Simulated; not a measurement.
# NiSb, a composed functional: a self-consistent calculation at fixed positions

Program: an electronic-structure code (development build), plane waves with its own PAW datasets. The system is an isolated atom, molecule or cluster in a periodic box.

## Input

Lengths are in Å, energies in eV and positions fractional. Keys for the starting density, mixing and convergence are left out.

```yaml
crystal:
  lattice:
    - [12.63745, 0.0, 0.0]
    - [0.0, 11.061779, 0.0]
    - [0.0, 0.0, 12.362459]
  atoms:
    - { symbol: Ni, position: [0.013561, 0.173494, 0.491311] }
    - { symbol: Sb, position: [0.876925, 0.068717, 0.603948] }
kpoints:
  mp_grid: { grid: [1, 1, 1], shift: [0.0, 0.0, 0.0] }
magnetization:
  spin_polarized: false
scf:
  occupations: { method: fermi_dirac }
  lower_state_search: "off"
hamiltonian:
  pseudopotentials: { kind: paw }
  xc: { exchange: r2scan, correlation: pbe }
basis:
  ecutwfc: 500
```

## Result

- Free energy: -12337.0579 eV per cell, -6168.5290 eV per atom (its zero depends on the PAW datasets)
- Energy extrapolated to zero smearing: -12336.9294 eV per cell
- Valence electrons: 33
- k-points at the start of the run: 1
- Spin: not polarised

Electrons near each atom are the smooth valence density's integral over a sphere (radii in Å: Ni 1.38, Sb 1.40). The spheres may overlap, only waves up to 11 Å⁻¹ are summed, and the values aren't ionic charges.

| Atom | Electrons |
|---|---|
| Ni 1 | 17.06 |
| Sb 2 | 12.89 |

Long-wave Fourier components of the smooth valence density, as its integral over the cell times exp(-iG·r), in electrons:

| h k l | d, Å | Re | Im |
|---|---|---|---|
| 1 0 0 | 12.637 | 27.9 | 8.73 |
| 0 0 1 | 12.363 | -29.1 | 7.92 |
| 0 1 0 | 11.062 | 21.2 | -21.5 |
| 1 0 1 | 8.837 | -31.1 | -1.16 |
| 1 0 -1 | 8.837 | -19.2 | -11.6 |
| 1 1 0 | 8.323 | 19.8 | -11.2 |
| 1 -1 0 | 8.323 | 14.1 | 27.4 |
| 0 1 1 | 8.243 | -15.2 | 26.9 |
| 0 1 -1 | 8.243 | -20.7 | 12.6 |
| 1 1 1 | 6.904 | -20.1 | 19.2 |
| 1 1 -1 | 6.904 | -13.2 | 4.80 |
| 1 -1 1 | 6.904 | -19.6 | -21.6 |
| 1 -1 -1 | 6.904 | -5.95 | -26.5 |
| 2 0 0 | 6.319 | 16.8 | 10.3 |

This state isn't known to be the ground state.
